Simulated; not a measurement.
# Ag2Te3Ga2, r2SCAN: a self-consistent calculation at fixed positions

Program: an electronic-structure code (development build), plane waves with its own PAW datasets. The cell is a crystal's, with a point defect. It was generated, and needn't be a real material.

## Input

Lengths are in Å, energies in eV and positions fractional. Keys for the starting density, mixing and convergence are left out.

```yaml
crystal:
  lattice:
    - [0.107199, 6.175278, 0.085554]
    - [6.266607, 0.107199, 0.121665]
    - [3.071391, 3.060011, -5.736797]
  atoms:
    - { symbol: Ag, position: [0.021145, 0.988673, 0.974351] }
    - { symbol: Ag, position: [0.764924, 0.272957, 0.464213] }
    - { symbol: Te, position: [0.369987, 0.375199, 0.714764] }
    - { symbol: Te, position: [0.640652, 0.120924, 0.247382] }
    - { symbol: Te, position: [0.840646, 0.839133, 0.743859] }
    - { symbol: Ga, position: [0.491061, 0.50721, 0.033021] }
    - { symbol: Ga, position: [0.2573, 0.751365, 0.509559] }
kpoints:
  mp_grid: { grid: [3, 3, 3], shift: [0.0, 0.0, 0.0] }
magnetization:
  spin_polarized: false
scf:
  occupations: { method: fermi_dirac, width: 0.0572 }
  lower_state_search: "off"
hamiltonian:
  pseudopotentials: { kind: paw }
  xc: r2scan
basis:
  ecutwfc: 500
```

## Result

- Free energy: -43771.8409 eV per cell, -6253.1201 eV per atom (its zero depends on the PAW datasets)
- Energy extrapolated to zero smearing: -43771.8401 eV per cell
- Valence electrons: 112
- k-points at the start of the run: 14
- Spin: not polarised

Electrons near each atom are the smooth valence density's integral over a sphere (radii in Å: Ag 1.40, Te 1.40, Ga 1.40). The spheres may overlap, only waves up to 11 Å⁻¹ are summed, and the values aren't ionic charges.

| Atom | Electrons |
|---|---|
| Ag 1 | 18.03 |
| Ag 2 | 18.16 |
| Te 3 | 14.23 |
| Te 4 | 14.24 |
| Te 5 | 14.23 |
| Ga 6 | 11.87 |
| Ga 7 | 11.94 |

Long-wave Fourier components of the smooth valence density, as its integral over the cell times exp(-iG·r), in electrons:

| h k l | d, Å | Re | Im |
|---|---|---|---|
| 0 0 1 | 5.835 | -3.24 | 10.5 |
| 0 1 0 | 5.607 | 10.3 | -10.8 |
| 1 0 0 | 5.517 | -4.29 | 14.2 |
| 0 1 1 | 5.430 | -6.27 | 1.59 |
| 1 0 1 | 5.396 | 18.8 | 5.57 |
| 1 1 1 | 4.471 | -10.6 | -8.53 |
| 1 -1 0 | 4.323 | 11.9 | -0.56 |
| 1 1 0 | 3.632 | 43.6 | 27.0 |
| 1 -1 1 | 3.486 | 44.8 | 32.7 |
| 1 1 2 | 3.471 | 55.1 | -28.0 |
| 1 -1 -1 | 3.461 | 41.4 | -35.3 |
| 0 1 -1 | 3.363 | 19.7 | 10.7 |
| 1 0 -1 | 3.331 | -5.84 | -13.7 |
| 1 0 2 | 3.252 | 2.97 | 2.31 |

This state isn't known to be the ground state.
